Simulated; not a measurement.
# Rb2CrBr4, PBE: a self-consistent calculation at fixed positions

Program: an electronic-structure code (development build), plane waves with its own PAW datasets. The cell is a known structure type with other elements put in, at an estimated volume. It was generated, and needn't be a real material.

## Input

Lengths are in Å, energies in eV and positions fractional. Keys for the starting density, mixing and convergence are left out.

```yaml
crystal:
  lattice:
    - [0.0, 5.277357, 0.0]
    - [5.277357, 0.0, 0.0]
    - [2.638678, 2.638678, -8.09205]
  atoms:
    - { symbol: Rb, position: [0.362, 0.362, 0.276] }
    - { symbol: Rb, position: [0.638, 0.638, 0.724] }
    - { symbol: Cr, position: [0.0, 0.0, 0.0] }
    - { symbol: Br, position: [0.6544, 0.1544, 0.6912] }
    - { symbol: Br, position: [0.1544, 0.6544, 0.6912] }
    - { symbol: Br, position: [0.3456, 0.8456, 0.3088] }
    - { symbol: Br, position: [0.8456, 0.3456, 0.3088] }
kpoints:
  mp_grid: { grid: [4, 4, 3], shift: [0.0, 0.0, 0.0] }
magnetization:
  spin_polarized: false
scf:
  occupations: { method: fermi_dirac }
  lower_state_search: "off"
hamiltonian:
  pseudopotentials: { kind: paw }
  xc: pbe
basis:
  ecutwfc: 420
```

## Result

- Free energy: -21039.8326 eV per cell, -3005.6904 eV per atom (its zero depends on the PAW datasets)
- Energy extrapolated to zero smearing: -21039.5194 eV per cell
- Valence electrons: 60
- k-points at the start of the run: 17
- Spin: not polarised

Electrons near each atom are the smooth valence density's integral over a sphere (radii in Å: Rb 1.40, Cr 1.40, Br 1.40). The spheres may overlap, only waves up to 11 Å⁻¹ are summed, and the values aren't ionic charges.

| Atom | Electrons |
|---|---|
| Rb 1 | 7.78 |
| Rb 2 | 7.78 |
| Cr 3 | 12.43 |
| Br 4 | 6.15 |
| Br 5 | 6.15 |
| Br 6 | 6.15 |
| Br 7 | 6.15 |

Long-wave Fourier components of the smooth valence density, as its integral over the cell times exp(-iG·r), in electrons:

| h k l | d, Å | Re | Im |
|---|---|---|---|
| 0 0 1 | 8.092 | 1.24 | 0.00 |
| 0 1 0 | 5.017 | 3.19 | 0.00 |
| 1 0 0 | 5.017 | 3.19 | 0.00 |
| 0 1 1 | 5.017 | 3.19 | 0.00 |
| 1 0 1 | 5.017 | 3.19 | 0.00 |
| 0 0 2 | 4.046 | -13.3 | 0.00 |
| 0 1 2 | 3.772 | 19.7 | 0.00 |
| 0 1 -1 | 3.772 | 19.7 | 0.00 |
| 1 0 2 | 3.772 | 19.7 | 0.00 |
| 1 0 -1 | 3.772 | 19.7 | 0.00 |
| 1 1 1 | 3.732 | 4.92 | 0.00 |
| 1 -1 0 | 3.732 | 4.92 | 0.00 |
| 1 1 0 | 3.389 | 13.4 | 0.00 |
| 1 1 2 | 3.389 | 13.4 | 0.00 |

This state isn't known to be the ground state.
